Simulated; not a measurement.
# Cs2Y2Cd2Se6, a composed functional: a self-consistent calculation at fixed positions

Program: an electronic-structure code (development build), plane waves with its own PAW datasets. The cell matches entry 4313788 of the Crystallography Open Database, at 0.984 times its volume per atom.

## Input

Lengths are in Å, energies in eV and positions fractional. Keys for the starting density, mixing and convergence are left out.

```yaml
crystal:
  lattice:
    - [4.216298, 0.0, 0.0]
    - [2.108149, -7.867883, 0.0]
    - [0.0, 0.0, -11.005685]
  atoms:
    - { symbol: Cs, position: [0.74239, 0.51522, 0.75] }
    - { symbol: Cs, position: [0.25761, 0.48478, 0.25] }
    - { symbol: "Y", position: [0.0, 0.0, 0.0] }
    - { symbol: "Y", position: [0.0, 0.0, 0.5] }
    - { symbol: Cd, position: [0.45766, 0.08468, 0.75] }
    - { symbol: Cd, position: [0.54234, 0.91532, 0.25] }
    - { symbol: Se, position: [0.37962, 0.24076, 0.95493] }
    - { symbol: Se, position: [0.62038, 0.75924, 0.45493] }
    - { symbol: Se, position: [0.62038, 0.75924, 0.04507] }
    - { symbol: Se, position: [0.37962, 0.24076, 0.54507] }
    - { symbol: Se, position: [0.05921, 0.88158, 0.75] }
    - { symbol: Se, position: [0.94079, 0.11842, 0.25] }
kpoints:
  mp_grid: { grid: [5, 3, 2], shift: [0.5, 0.0, 0.5] }
magnetization:
  spin_polarized: false
scf:
  occupations: { method: fermi_dirac }
  lower_state_search: "off"
hamiltonian:
  pseudopotentials: { kind: paw }
  xc: { exchange: r2scan, correlation: pbe }
basis:
  ecutwfc: 500
```

## Result

- Free energy: -68511.0873 eV per cell, -5709.2573 eV per atom (its zero depends on the PAW datasets)
- Energy extrapolated to zero smearing: -68511.0873 eV per cell
- Valence electrons: 176
- k-points at the start of the run: 8
- Spin: not polarised

Electrons near each atom are the smooth valence density's integral over a sphere (radii in Å: Cs 1.40, Y 1.40, Cd 1.40, Se 1.40). The spheres may overlap, only waves up to 11 Å⁻¹ are summed, and the values aren't ionic charges.

| Atom | Electrons |
|---|---|
| Cs 1 | 6.71 |
| Cs 2 | 6.71 |
| Y 3 | 8.73 |
| Y 4 | 8.73 |
| Cd 5 | 18.88 |
| Cd 6 | 18.88 |
| Se 7 | 15.16 |
| Se 8 | 15.16 |
| Se 9 | 15.16 |
| Se 10 | 15.16 |
| Se 11 | 15.20 |
| Se 12 | 15.20 |

Long-wave Fourier components of the smooth valence density, as its integral over the cell times exp(-iG·r), in electrons:

| h k l | d, Å | Re | Im |
|---|---|---|---|
| 0 1 0 | 7.868 | 62.0 | 0.00 |
| 0 1 1 | 6.401 | 13.5 | 0.00 |
| 0 1 -1 | 6.401 | -13.5 | 0.00 |
| 0 0 2 | 5.503 | -10.9 | 0.00 |
| 0 1 2 | 4.509 | -20.1 | 0.00 |
| 0 1 -2 | 4.509 | -20.1 | 0.00 |
| 1 0 0 | 4.073 | -30.8 | 0.00 |
| 1 1 0 | 4.073 | -30.8 | 0.00 |
| 0 2 0 | 3.934 | -11.0 | 0.00 |
| 1 0 1 | 3.820 | 18.0 | 0.00 |
| 1 0 -1 | 3.820 | -18.0 | 0.00 |
| 1 1 1 | 3.820 | -18.0 | 0.00 |
| 1 1 -1 | 3.820 | 18.0 | 0.00 |
| 0 2 1 | 3.704 | 5.02 | 0.00 |

This state isn't known to be the ground state.
